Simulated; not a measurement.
# Tl2Hg, PBE: a self-consistent calculation at fixed positions

Program: an electronic-structure code (development build), plane waves with its own PAW datasets. The cell is a crystal's, with a point defect. It was generated, and needn't be a real material.

## Input

Lengths are in Å, energies in eV and positions fractional. Keys for the starting density, mixing and convergence are left out.

```yaml
crystal:
  lattice:
    - [3.5777, 0.304449, -3.729253]
    - [0.138839, 3.86141, -0.16561]
    - [3.703202, -0.026771, 3.854756]
  atoms:
    - { symbol: Tl, position: [0.992048, 0.452928, 0.4939] }
    - { symbol: Tl, position: [0.487535, 0.483951, 0.988262] }
    - { symbol: Hg, position: [0.997182, 0.994053, 0.005945] }
kpoints:
  mp_grid: { grid: [4, 5, 4], shift: [0.5, 0.5, 0.5] }
magnetization:
  spin_polarized: false
scf:
  occupations: { method: fermi_dirac }
  lower_state_search: "off"
hamiltonian:
  pseudopotentials: { kind: paw }
  xc: pbe
basis:
  ecutwfc: 420
```

## Result

- Free energy: -36701.4032 eV per cell, -12233.8011 eV per atom (its zero depends on the PAW datasets)
- Energy extrapolated to zero smearing: -36701.3760 eV per cell
- Valence electrons: 46
- k-points at the start of the run: 40
- Spin: not polarised

Electrons near each atom are the smooth valence density's integral over a sphere (radii in Å: Tl 1.40, Hg 1.40). The spheres may overlap, only waves up to 11 Å⁻¹ are summed, and the values aren't ionic charges.

| Atom | Electrons |
|---|---|
| Tl 1 | 11.18 |
| Tl 2 | 11.20 |
| Hg 3 | 18.55 |

Long-wave Fourier components of the smooth valence density, as its integral over the cell times exp(-iG·r), in electrons:

| h k l | d, Å | Re | Im |
|---|---|---|---|
| 0 0 1 | 5.341 | 17.0 | -0.27 |
| 1 0 0 | 5.139 | 16.9 | 0.01 |
| 0 1 0 | 3.842 | -1.94 | -2.81 |
| 1 0 -1 | 3.779 | -2.32 | 0.67 |
| 1 0 1 | 3.631 | -1.97 | -2.25 |
| 1 1 0 | 3.260 | 13.6 | -0.47 |
| 0 1 -1 | 3.128 | 12.6 | 2.60 |
| 0 1 1 | 3.110 | 12.5 | 1.08 |
| 1 -1 0 | 2.921 | 12.3 | 1.24 |
| 1 1 -1 | 2.822 | 24.3 | 3.71 |
| 1 1 1 | 2.746 | 23.3 | 4.09 |
| 0 0 2 | 2.670 | 23.1 | 0.50 |
| 1 -1 -1 | 2.583 | 22.1 | -1.98 |
| 2 0 0 | 2.569 | 22.1 | 1.84 |

This state isn't known to be the ground state.
